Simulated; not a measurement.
# Sr7F16, r2SCAN: a self-consistent calculation at fixed positions

Program: an electronic-structure code (development build), plane waves with its own PAW datasets. The cell is a crystal's, with a point defect. It was generated, and needn't be a real material.

## Input

Lengths are in Å, energies in eV and positions fractional. Keys for the starting density, mixing and convergence are left out.

```yaml
crystal:
  lattice:
    - [0.0, 5.87884405, 5.87884405]
    - [5.87884405, 0.0, 5.87884405]
    - [5.87884405, 5.87884405, 0.0]
  atoms:
    - { symbol: Sr, position: [0.0, 0.0, 0.5] }
    - { symbol: Sr, position: [0.0, 0.5, 0.0] }
    - { symbol: Sr, position: [0.0, 0.5, 0.5] }
    - { symbol: Sr, position: [0.5, 0.0, 0.0] }
    - { symbol: Sr, position: [0.5, 0.0, 0.5] }
    - { symbol: Sr, position: [0.5, 0.5, 0.0] }
    - { symbol: Sr, position: [0.5, 0.5, 0.5] }
    - { symbol: F, position: [0.123941294, 0.123941294, 0.123941294], spin: 0.25 }
    - { symbol: F, position: [0.123941294, 0.123941294, 0.628176118], spin: 0.25 }
    - { symbol: F, position: [0.123941294, 0.628176118, 0.123941294], spin: 0.25 }
    - { symbol: F, position: [0.125, 0.625, 0.625] }
    - { symbol: F, position: [0.628176118, 0.123941294, 0.123941294], spin: 0.25 }
    - { symbol: F, position: [0.625, 0.125, 0.625] }
    - { symbol: F, position: [0.625, 0.625, 0.125] }
    - { symbol: F, position: [0.625, 0.625, 0.625] }
    - { symbol: F, position: [0.375, 0.375, 0.375] }
    - { symbol: F, position: [0.375, 0.375, 0.875] }
    - { symbol: F, position: [0.375, 0.875, 0.375] }
    - { symbol: F, position: [0.371823882, 0.876058706, 0.876058706], spin: 0.25 }
    - { symbol: F, position: [0.875, 0.375, 0.375] }
    - { symbol: F, position: [0.876058706, 0.371823882, 0.876058706], spin: 0.25 }
    - { symbol: F, position: [0.876058706, 0.876058706, 0.371823882], spin: 0.25 }
    - { symbol: F, position: [0.876058706, 0.876058706, 0.876058706], spin: 0.25 }
kpoints:
  mp_grid: { grid: [3, 3, 3], shift: [0.0, 0.0, 0.0] }
magnetization:
  spin_polarized: true
scf:
  occupations: { method: gaussian, width: 0.0259 }
hamiltonian:
  pseudopotentials: { kind: paw }
  xc: r2scan
basis:
  ecutwfc: 500
```

## Result

- Free energy: -37881.5169 eV per cell, -1647.0225 eV per atom (its zero depends on the PAW datasets)
- Energy extrapolated to zero smearing: -37881.5117 eV per cell
- Valence electrons: 182
- k-points at the start of the run: 4
- Spin: collinear
- Total spin moment of the cell: about 2.0 μB

Electrons near each atom are the smooth valence density's integral over a sphere (radii in Å: Sr 1.40, F 0.96). The spheres may overlap, only waves up to 11 Å⁻¹ are summed, and the values aren't ionic charges. The spin moments are the program's own, from other spheres that don't overlap.

| Atom | Electrons | Spin moment, μB |
|---|---|---|
| Sr 1 | 8.00 | 0.00 |
| Sr 2 | 8.00 | 0.00 |
| Sr 3 | 8.00 | 0.00 |
| Sr 4 | 8.00 | 0.00 |
| Sr 5 | 8.00 | 0.00 |
| Sr 6 | 8.00 | 0.00 |
| Sr 7 | 8.01 | 0.00 |
| F 8 | 6.63 | 0.24 |
| F 9 | 6.63 | 0.24 |
| F 10 | 6.63 | 0.24 |
| F 11 | 6.74 | 0.02 |
| F 12 | 6.63 | 0.24 |
| F 13 | 6.74 | 0.02 |
| F 14 | 6.74 | 0.02 |
| F 15 | 6.74 | 0.02 |
| F 16 | 6.74 | 0.02 |
| F 17 | 6.74 | 0.02 |
| F 18 | 6.74 | 0.02 |
| F 19 | 6.63 | 0.24 |
| F 20 | 6.74 | 0.02 |
| F 21 | 6.63 | 0.24 |
| F 22 | 6.63 | 0.24 |
| F 23 | 6.63 | 0.24 |

Long-wave Fourier components of the smooth valence density, as its integral over the cell times exp(-iG·r), in electrons:

| h k l | d, Å | Re | Im |
|---|---|---|---|
| 0 0 1 | 6.788 | -7.68 | 0.00 |
| 0 1 0 | 6.788 | -7.68 | 0.00 |
| 1 0 0 | 6.788 | -7.68 | 0.00 |
| 1 1 1 | 6.788 | -7.68 | 0.00 |
| 0 1 1 | 5.879 | -6.80 | 0.00 |
| 1 0 1 | 5.879 | -6.80 | 0.00 |
| 1 1 0 | 5.879 | -6.80 | 0.00 |
| 0 1 -1 | 4.157 | -6.28 | 0.00 |
| 1 0 -1 | 4.157 | -6.28 | 0.00 |
| 1 1 2 | 4.157 | -6.28 | 0.00 |
| 1 2 1 | 4.157 | -6.28 | 0.00 |
| 1 -1 0 | 4.157 | -6.28 | 0.00 |
| 2 1 1 | 4.157 | -6.28 | 0.00 |
| 0 1 2 | 3.545 | -5.23 | 0.00 |

This state isn't known to be the ground state.
